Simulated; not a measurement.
# Si2Sn2Ca2O10, a composed functional: a self-consistent calculation at fixed positions

Program: an electronic-structure code (development build), plane waves with its own PAW datasets. The cell matches entry 9001736 of the Crystallography Open Database, at 1.029 times its volume per atom.

## Input

Lengths are in Å, energies in eV and positions fractional. Keys for the starting density, mixing and convergence are left out.

```yaml
crystal:
  lattice:
    - [-7.22201039, 0.0, 0.0]
    - [-1.33352022, -4.48923639, 3.09017442]
    - [-1.33352022, 4.48923639, 3.09017442]
  atoms:
    - { symbol: Si, position: [0.25, 0.81804, 0.18196] }
    - { symbol: Si, position: [0.75, 0.18196, 0.81804] }
    - { symbol: Sn, position: [0.5, 0.5, 0.5] }
    - { symbol: Sn, position: [0.0, 0.5, 0.5] }
    - { symbol: Ca, position: [0.75, 0.83738, 0.16262] }
    - { symbol: Ca, position: [0.25, 0.16262, 0.83738] }
    - { symbol: O, position: [0.25, 0.41319, 0.58681] }
    - { symbol: O, position: [0.75, 0.58681, 0.41319] }
    - { symbol: O, position: [0.0886, 0.10776, 0.24328] }
    - { symbol: O, position: [0.4114, 0.75672, 0.89224] }
    - { symbol: O, position: [0.9114, 0.89224, 0.75672] }
    - { symbol: O, position: [0.5886, 0.24328, 0.10776] }
    - { symbol: O, position: [0.62776, 0.17837, 0.60227] }
    - { symbol: O, position: [0.87224, 0.39773, 0.82163] }
    - { symbol: O, position: [0.37224, 0.82163, 0.39773] }
    - { symbol: O, position: [0.12776, 0.60227, 0.17837] }
kpoints:
  mp_grid: { grid: [3, 4, 4], shift: [0.5, 0.0, 0.0] }
magnetization:
  spin_polarized: false
scf:
  occupations: { method: methfessel_paxton, width: 0.013 }
  lower_state_search: "off"
hamiltonian:
  pseudopotentials: { kind: paw }
  xc: { exchange: rpw86, correlation: pbe }
basis:
  ecutwfc: 420
```

## Result

- Free energy: -22860.9490 eV per cell, -1428.8093 eV per atom (its zero depends on the PAW datasets)
- Energy extrapolated to zero smearing: -22860.9490 eV per cell
- Valence electrons: 116
- k-points at the start of the run: 17
- Spin: not polarised

Electrons near each atom are the smooth valence density's integral over a sphere (radii in Å: Si 1.40, Sn 1.40, Ca 1.40, O 0.95). The spheres may overlap, only waves up to 11 Å⁻¹ are summed, and the values aren't ionic charges.

| Atom | Electrons |
|---|---|
| Si 1 | 6.83 |
| Si 2 | 6.83 |
| Sn 3 | 12.73 |
| Sn 4 | 12.73 |
| Ca 5 | 8.49 |
| Ca 6 | 8.49 |
| O 7 | 5.82 |
| O 8 | 5.82 |
| O 9 | 5.84 |
| O 10 | 5.84 |
| O 11 | 5.84 |
| O 12 | 5.84 |
| O 13 | 5.84 |
| O 14 | 5.84 |
| O 15 | 5.84 |
| O 16 | 5.84 |

Long-wave Fourier components of the smooth valence density, as its integral over the cell times exp(-iG·r), in electrons:

| h k l | d, Å | Re | Im |
|---|---|---|---|
| 0 0 1 | 5.091 | -16.4 | 0.00 |
| 0 1 0 | 5.091 | -16.4 | 0.00 |
| 1 0 1 | 4.880 | 3.22 | 0.00 |
| 1 1 0 | 4.880 | -3.22 | 0.00 |
| 0 1 -1 | 4.489 | 11.6 | 0.00 |
| 1 1 -1 | 3.717 | 1.03 | 0.00 |
| 1 -1 1 | 3.717 | -1.03 | 0.00 |
| 1 0 -1 | 3.521 | 1.42 | 0.00 |
| 1 -1 0 | 3.521 | -1.42 | 0.00 |
| 2 1 0 | 3.317 | -29.6 | 0.00 |
| 2 0 1 | 3.317 | -29.6 | 0.00 |
| 2 0 0 | 3.316 | 0.83 | 0.00 |
| 0 1 1 | 3.090 | 31.7 | 0.00 |
| 2 1 1 | 2.907 | -6.23 | 0.00 |

This state isn't known to be the ground state.
